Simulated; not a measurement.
# Ga3Cd3Ce3, r2SCAN: a self-consistent calculation at fixed positions

Program: an electronic-structure code (development build), plane waves with its own PAW datasets. The cell is a known structure type with other elements put in, then strained and with its atoms displaced. It was generated, and needn't be a real material.

## Input

Lengths are in Å, energies in eV and positions fractional. Keys for the starting density, mixing and convergence are left out.

```yaml
crystal:
  lattice:
    - [7.750943, 0.012465, 0.027511]
    - [-3.864676, 6.714421, -0.027339]
    - [0.014408, -0.008214, 4.05504]
  atoms:
    - { symbol: Ga, position: [0.99496, 0.999462, 0.992089] }
    - { symbol: Cd, position: [0.723756, 0.938392, 0.511084] }
    - { symbol: Cd, position: [0.277347, 0.25304, 0.499467] }
    - { symbol: Cd, position: [0.982963, 0.69745, 0.513148] }
    - { symbol: Ga, position: [0.329552, 0.701888, 0.469913] }
    - { symbol: Ga, position: [0.607663, 0.286859, 0.544245] }
    - { symbol: Ce, position: [0.418265, 0.003413, 0.959411] }
    - { symbol: Ce, position: [0.575112, 0.598525, 0.007744] }
    - { symbol: Ce, position: [0.990896, 0.371563, 0.057224] }
kpoints:
  mp_grid: { grid: [3, 3, 5], shift: [0.5, 0.5, 0.0] }
magnetization:
  spin_polarized: false
scf:
  occupations: { method: gaussian, width: 0.0822 }
  lower_state_search: standard
hamiltonian:
  pseudopotentials: { kind: paw }
  xc: r2scan
basis:
  ecutwfc: 500
```

## Result

- Free energy: -55946.0412 eV per cell, -6216.2268 eV per atom (its zero depends on the PAW datasets)
- Energy extrapolated to zero smearing: -55946.0053 eV per cell
- Valence electrons: 135
- k-points at the start of the run: 23
- Spin: not polarised

Electrons near each atom are the smooth valence density's integral over a sphere (radii in Å: Ga 1.40, Cd 1.40, Ce 1.40). The spheres may overlap, only waves up to 11 Å⁻¹ are summed, and the values aren't ionic charges.

| Atom | Electrons |
|---|---|
| Ga 1 | 12.05 |
| Cd 2 | 18.92 |
| Cd 3 | 18.92 |
| Cd 4 | 18.80 |
| Ga 5 | 12.23 |
| Ga 6 | 12.32 |
| Ce 7 | 9.43 |
| Ce 8 | 9.31 |
| Ce 9 | 9.26 |

Long-wave Fourier components of the smooth valence density, as its integral over the cell times exp(-iG·r), in electrons:

| h k l | d, Å | Re | Im |
|---|---|---|---|
| 1 0 0 | 6.724 | 1.48 | -0.47 |
| 0 1 0 | 6.721 | 11.4 | 4.18 |
| 1 -1 0 | 6.705 | 10.7 | -1.59 |
| 0 0 1 | 4.055 | -37.8 | 2.80 |
| 1 1 0 | 3.884 | -8.31 | 21.3 |
| 2 -1 0 | 3.875 | -0.36 | -9.53 |
| 1 -2 0 | 3.873 | 17.4 | 24.7 |
| 1 -1 1 | 3.482 | 9.18 | 6.20 |
| 1 0 1 | 3.479 | 4.03 | -1.23 |
| 0 1 -1 | 3.478 | 1.91 | -9.43 |
| 1 0 -1 | 3.466 | 11.3 | 4.19 |
| 0 1 1 | 3.466 | 5.12 | -1.32 |
| 1 -1 -1 | 3.457 | -3.01 | 5.26 |
| 2 0 0 | 3.362 | 4.61 | 3.44 |

This state isn't known to be the ground state.
